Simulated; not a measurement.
# Zr2O8Si2, r2SCAN: a self-consistent calculation at fixed positions

Program: an electronic-structure code (development build), plane waves with its own PAW datasets. The cell is a known structure type with other elements put in, at an estimated volume. It was generated, and needn't be a real material.

## Input

Lengths are in Å, energies in eV and positions fractional. Keys for the starting density, mixing and convergence are left out.

```yaml
crystal:
  lattice:
    - [0.0, 4.832732, 0.0]
    - [4.832732, 0.0, 0.0]
    - [2.416366, 2.416366, -5.238936]
  atoms:
    - { symbol: Zr, position: [0.5, 0.5, 0.0] }
    - { symbol: Zr, position: [0.25, 0.75, 0.5] }
    - { symbol: O, position: [0.2548, 0.3486, 0.8356] }
    - { symbol: O, position: [0.0986, 0.1596, 0.3356] }
    - { symbol: O, position: [0.9096, 0.8158, 0.8356] }
    - { symbol: O, position: [0.5658, 0.5048, 0.3356] }
    - { symbol: O, position: [0.4952, 0.9014, 0.6644] }
    - { symbol: O, position: [0.6514, 0.0904, 0.1644] }
    - { symbol: O, position: [0.8404, 0.4342, 0.6644] }
    - { symbol: O, position: [0.1842, 0.7452, 0.1644] }
    - { symbol: Si, position: [0.0, 0.0, 0.0] }
    - { symbol: Si, position: [0.75, 0.25, 0.5] }
kpoints:
  mp_grid: { grid: [4, 4, 4], shift: [0.0, 0.0, 0.0] }
magnetization:
  spin_polarized: false
scf:
  occupations: { method: gaussian, width: 0.1927 }
  lower_state_search: "off"
hamiltonian:
  pseudopotentials: { kind: paw }
  xc: r2scan
basis:
  ecutwfc: 500
```

## Result

- Free energy: -14234.9390 eV per cell, -1186.2449 eV per atom (its zero depends on the PAW datasets)
- Energy extrapolated to zero smearing: -14234.9390 eV per cell
- Valence electrons: 80
- k-points at the start of the run: 14
- Spin: not polarised

Electrons near each atom are the smooth valence density's integral over a sphere (radii in Å: Zr 1.40, O 0.95, Si 1.40). The spheres may overlap, only waves up to 11 Å⁻¹ are summed, and the values aren't ionic charges.

| Atom | Electrons |
|---|---|
| Zr 1 | 10.17 |
| Zr 2 | 10.17 |
| O 3 | 5.86 |
| O 4 | 5.86 |
| O 5 | 5.86 |
| O 6 | 5.86 |
| O 7 | 5.86 |
| O 8 | 5.86 |
| O 9 | 5.86 |
| O 10 | 5.86 |
| Si 11 | 5.21 |
| Si 12 | 5.21 |

Long-wave Fourier components of the smooth valence density, as its integral over the cell times exp(-iG·r), in electrons:

| h k l | d, Å | Re | Im |
|---|---|---|---|
| 0 1 0 | 4.388 | -5.79 | 5.79 |
| 0 1 1 | 4.388 | -5.79 | -5.79 |
| 1 0 0 | 4.388 | -5.79 | -5.79 |
| 1 0 1 | 4.388 | -5.79 | 5.79 |
| 1 1 0 | 2.862 | 11.5 | 0.00 |
| 1 1 2 | 2.862 | 11.5 | 0.00 |
| 1 -1 1 | 2.862 | 11.5 | 0.00 |
| 1 -1 -1 | 2.862 | 11.5 | 0.00 |
| 0 1 2 | 2.831 | 0.33 | -0.33 |
| 0 1 -1 | 2.831 | 0.33 | 0.33 |
| 1 0 2 | 2.831 | 0.33 | 0.33 |
| 1 0 -1 | 2.831 | 0.33 | -0.33 |
| 0 0 2 | 2.619 | -4.58 | 0.00 |
| 0 2 1 | 2.416 | -14.2 | 0.00 |

This state isn't known to be the ground state.
